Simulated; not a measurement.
# O12B4La4F, a composed functional: a self-consistent calculation at fixed positions

Program: an electronic-structure code (development build), plane waves with its own PAW datasets. The cell is a crystal's, with a point defect. It was generated, and needn't be a real material.

## Input

Lengths are in Å, energies in eV and positions fractional. Keys for the starting density, mixing and convergence are left out.

```yaml
crystal:
  lattice:
    - [6.50348, 0.009874, -0.002205]
    - [0.007908, 5.158668, 0.00638]
    - [-2.637558, 0.005998, 8.090257]
  atoms:
    - { symbol: O, position: [0.381259, 0.253172, 0.159503] }
    - { symbol: O, position: [0.377271, 0.253486, 0.65925] }
    - { symbol: O, position: [0.605114, 0.756915, 0.338385] }
    - { symbol: O, position: [0.616077, 0.763443, 0.842667] }
    - { symbol: B, position: [0.252483, 0.261079, 0.991722] }
    - { symbol: B, position: [0.255443, 0.250416, 0.500185] }
    - { symbol: B, position: [0.73745, 0.74413, 0.500324] }
    - { symbol: B, position: [0.725694, 0.754741, 0.990084] }
    - { symbol: La, position: [0.785698, 0.261515, 0.311965] }
    - { symbol: La, position: [0.780848, 0.243712, 0.807024] }
    - { symbol: La, position: [0.211345, 0.746443, 0.181697] }
    - { symbol: La, position: [0.223555, 0.742641, 0.691262] }
    - { symbol: O, position: [0.163449, 0.019117, 0.417324] }
    - { symbol: O, position: [0.184593, 0.024515, 0.928261] }
    - { symbol: O, position: [0.830314, 0.518942, 0.085977] }
    - { symbol: O, position: [0.828304, 0.524187, 0.582614] }
    - { symbol: O, position: [0.830218, 0.971815, 0.073635] }
    - { symbol: O, position: [0.825826, 0.983111, 0.579149] }
    - { symbol: O, position: [0.17905, 0.469289, 0.420744] }
    - { symbol: O, position: [0.176471, 0.467771, 0.91552] }
    - { symbol: F, position: [0.513923, 0.010668, 0.981451] }
kpoints:
  mp_grid: { grid: [3, 4, 3], shift: [0.5, 0.5, 0.5] }
magnetization:
  spin_polarized: false
scf:
  occupations: { method: fermi_dirac, width: 0.0334 }
  lower_state_search: "off"
hamiltonian:
  pseudopotentials: { kind: paw }
  xc: { exchange: r2scan, correlation: pbesol }
basis:
  ecutwfc: 500
```

## Result

- Free energy: -33408.2905 eV per cell, -1590.8710 eV per atom (its zero depends on the PAW datasets)
- Energy extrapolated to zero smearing: -33408.2779 eV per cell
- Valence electrons: 135
- k-points at the start of the run: 18
- Spin: not polarised

Electrons near each atom are the smooth valence density's integral over a sphere (radii in Å: O 0.95, B 1.15, La 1.40, F 0.96). The spheres may overlap, only waves up to 11 Å⁻¹ are summed, and the values aren't ionic charges.

| Atom | Electrons |
|---|---|
| O 1 | 5.86 |
| O 2 | 5.93 |
| O 3 | 5.88 |
| O 4 | 6.07 |
| B 5 | 5.88 |
| B 6 | 5.58 |
| B 7 | 5.15 |
| B 8 | 5.63 |
| La 9 | 8.03 |
| La 10 | 8.04 |
| La 11 | 8.03 |
| La 12 | 8.02 |
| O 13 | 5.88 |
| O 14 | 5.91 |
| O 15 | 5.83 |
| O 16 | 5.93 |
| O 17 | 5.87 |
| O 18 | 5.87 |
| O 19 | 5.97 |
| O 20 | 6.04 |
| F 21 | 6.71 |

Long-wave Fourier components of the smooth valence density, as the integral over the cell of the density times exp(-iG·r), in electrons:

| h k l | d, Å | Re | Im |
|---|---|---|---|
| 0 0 1 | 8.089 | 7.19 | 1.11 |
| 1 0 0 | 6.183 | 3.46 | -0.34 |
| 1 0 -1 | 5.869 | -6.56 | 1.40 |
| 0 1 0 | 5.159 | 6.10 | -1.17 |
| 0 1 1 | 4.354 | 7.07 | 1.45 |
| 0 1 -1 | 4.345 | 6.65 | -1.07 |
| 1 0 1 | 4.309 | -6.76 | -1.37 |
| 0 0 2 | 4.045 | 9.27 | 1.25 |
| 1 0 -2 | 4.001 | 4.67 | 2.35 |
| 1 1 0 | 3.968 | -9.76 | 0.98 |
| 1 -1 0 | 3.954 | -2.95 | 1.97 |
| 1 1 -1 | 3.878 | -5.40 | 2.54 |
| 1 -1 -1 | 3.871 | -4.62 | 0.67 |
| 1 1 1 | 3.313 | -7.69 | -0.14 |

This state isn't known to be the ground state.
